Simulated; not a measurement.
# Ge2O10Li2Ta2F, a composed functional: a self-consistent calculation at fixed positions

Program: an electronic-structure code (development build), plane waves with its own PAW datasets. The cell is a crystal's, with a point defect. It was generated, and needn't be a real material.

## Input

Lengths are in Å, energies in eV and positions fractional. Keys for the starting density, mixing and convergence are left out.

```yaml
crystal:
  lattice:
    - [3.780395, 4.098919, 0.003773]
    - [3.731338, -4.053126, -0.007727]
    - [3.669009, 0.013106, -6.437933]
  atoms:
    - { symbol: Ge, position: [0.357635, 0.653982, 0.756986] }
    - { symbol: Ge, position: [0.622132, 0.377596, 0.24867] }
    - { symbol: O, position: [0.697469, 0.709223, 0.643818] }
    - { symbol: O, position: [0.326577, 0.28979, 0.860827] }
    - { symbol: O, position: [0.305549, 0.281002, 0.368985] }
    - { symbol: O, position: [0.736451, 0.719112, 0.138809] }
    - { symbol: O, position: [0.243679, 0.772546, 0.920625] }
    - { symbol: O, position: [0.246925, 0.75186, 0.568902] }
    - { symbol: O, position: [0.764452, 0.25416, 0.050757] }
    - { symbol: O, position: [0.758884, 0.272944, 0.414014] }
    - { symbol: O, position: [0.078705, 0.924663, 0.256759] }
    - { symbol: O, position: [0.939837, 0.072223, 0.75103] }
    - { symbol: Li, position: [0.281329, 0.742173, 0.237858] }
    - { symbol: Li, position: [0.706112, 0.285935, 0.73145] }
    - { symbol: Ta, position: [0.000758, 0.005261, 0.00119] }
    - { symbol: Ta, position: [0.997842, 0.978666, 0.506186] }
    - { symbol: F, position: [0.666626, 0.650598, 0.894405] }
kpoints:
  mp_grid: { grid: [4, 4, 3], shift: [0.0, 0.5, 0.5] }
magnetization:
  spin_polarized: false
scf:
  occupations: { method: fermi_dirac }
  lower_state_search: "off"
hamiltonian:
  pseudopotentials: { kind: paw }
  xc:
    exchange: { pbe: { weight: 1.0, kappa: 0.652, mu: 0.1286 } }
    correlation: lda
basis:
  ecutwfc: 420
```

## Result

- Free energy: -35233.7612 eV per cell, -2072.5742 eV per atom (its zero depends on the PAW datasets)
- Energy extrapolated to zero smearing: -35233.6937 eV per cell
- Valence electrons: 127
- k-points at the start of the run: 24
- Spin: not polarised

Electrons near each atom are the smooth valence density's integral over a sphere (radii in Å: Ge 1.40, O 0.95, Li 1.40, Ta 1.40, F 0.96). The spheres may overlap, only waves up to 11 Å⁻¹ are summed, and the values aren't ionic charges.

| Atom | Electrons |
|---|---|
| Ge 1 | 15.96 |
| Ge 2 | 15.82 |
| O 3 | 5.88 |
| O 4 | 5.78 |
| O 5 | 5.92 |
| O 6 | 5.94 |
| O 7 | 6.02 |
| O 8 | 5.88 |
| O 9 | 5.78 |
| O 10 | 5.86 |
| O 11 | 5.92 |
| O 12 | 5.86 |
| Li 13 | 3.99 |
| Li 14 | 3.32 |
| Ta 15 | 12.17 |
| Ta 16 | 11.94 |
| F 17 | 6.67 |

Long-wave Fourier components of the smooth valence density, as its integral over the cell times exp(-iG·r), in electrons:

| h k l | d, Å | Re | Im |
|---|---|---|---|
| 0 0 1 | 6.436 | 5.95 | 5.10 |
| 1 0 0 | 5.123 | 3.70 | 4.55 |
| 1 0 1 | 5.081 | 12.0 | 2.68 |
| 0 1 0 | 5.064 | 4.60 | 7.49 |
| 0 1 1 | 5.037 | -22.9 | 2.62 |
| 1 -1 0 | 4.076 | 22.4 | -6.27 |
| 1 1 1 | 3.755 | 2.68 | -4.87 |
| 1 -1 -1 | 3.448 | 29.8 | -0.49 |
| 1 -1 1 | 3.439 | -21.6 | 1.74 |
| 1 0 -1 | 3.415 | -14.5 | 6.58 |
| 0 1 -1 | 3.393 | 16.2 | 3.14 |
| 1 0 2 | 3.377 | 34.0 | -2.87 |
| 0 1 2 | 3.369 | 32.7 | -4.43 |
| 1 1 0 | 3.262 | 47.4 | -5.79 |

This state isn't known to be the ground state.
